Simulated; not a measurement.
# In4Sr2As4P, PBE: a self-consistent calculation at fixed positions

Program: an electronic-structure code (development build), plane waves with its own PAW datasets. The cell is a crystal's, with a point defect. It was generated, and needn't be a real material.

## Input

Lengths are in Å, energies in eV and positions fractional. Keys for the starting density, mixing and convergence are left out.

```yaml
crystal:
  lattice:
    - [2.154132, 3.740241, 0.008872]
    - [-2.163556, 3.745683, 0.008556]
    - [0.001354, 0.043157, 18.478538]
  atoms:
    - { symbol: In, position: [0.338271, 0.319929, 0.167568] }
    - { symbol: In, position: [0.663314, 0.655175, 0.67946] }
    - { symbol: In, position: [0.356421, 0.35009, 0.329034] }
    - { symbol: In, position: [0.669834, 0.657589, 0.828676] }
    - { symbol: Sr, position: [0.996267, 0.98062, 0.003388] }
    - { symbol: Sr, position: [0.977485, 0.986775, 0.506559] }
    - { symbol: As, position: [0.34283, 0.337508, 0.610217] }
    - { symbol: As, position: [0.657844, 0.679639, 0.112893] }
    - { symbol: As, position: [0.305875, 0.330795, 0.892128] }
    - { symbol: As, position: [0.716936, 0.662993, 0.390619] }
    - { symbol: P, position: [0.910649, 0.183495, 0.262729] }
kpoints:
  mp_grid: { grid: [5, 5, 1], shift: [0.5, 0.0, 0.0] }
magnetization:
  spin_polarized: false
scf:
  occupations: { method: fermi_dirac, width: 0.016 }
hamiltonian:
  pseudopotentials: { kind: paw }
  xc: pbe
total_charge: -2
basis:
  ecutwfc: 420
```

## Result

- Free energy: -49644.9616 eV per cell, -4513.1783 eV per atom (its zero depends on the PAW datasets)
- Energy extrapolated to zero smearing: -49644.9587 eV per cell
- Valence electrons: 139
- k-points at the start of the run: 13
- Spin: not polarised

Electrons near each atom are the smooth valence density's integral over a sphere (radii in Å: In 1.40, Sr 1.40, As 1.40, P 1.39). The spheres may overlap, only waves up to 11 Å⁻¹ are summed, and the values aren't ionic charges.

| Atom | Electrons |
|---|---|
| In 1 | 11.55 |
| In 2 | 11.50 |
| In 3 | 11.62 |
| In 4 | 11.54 |
| Sr 5 | 8.10 |
| Sr 6 | 8.10 |
| As 7 | 14.14 |
| As 8 | 14.21 |
| As 9 | 14.16 |
| As 10 | 14.16 |
| P 11 | 4.53 |

Long-wave Fourier components of the smooth valence density, as its integral over the cell times exp(-iG·r), in electrons:

| h k l | d, Å | Re | Im |
|---|---|---|---|
| 0 0 1 | 18.478 | 0.35 | -4.55 |
| 0 0 2 | 9.239 | -3.04 | -0.13 |
| 0 0 3 | 6.160 | 0.42 | 2.30 |
| 0 0 4 | 4.620 | -44.5 | -0.79 |
| 0 1 0 | 3.744 | -28.9 | -1.20 |
| 1 1 0 | 3.743 | -28.4 | 2.06 |
| 1 0 0 | 3.736 | -24.4 | 3.80 |
| 0 0 5 | 3.696 | -3.06 | 1.74 |
| 1 1 1 | 3.672 | 1.33 | -4.97 |
| 0 1 1 | 3.671 | -1.80 | -2.03 |
| 0 1 -1 | 3.668 | 4.73 | 2.50 |
| 1 1 -1 | 3.665 | -5.10 | -2.17 |
| 1 0 1 | 3.664 | 0.25 | -5.31 |
| 1 0 -1 | 3.660 | -2.32 | -1.09 |

This state isn't known to be the ground state.
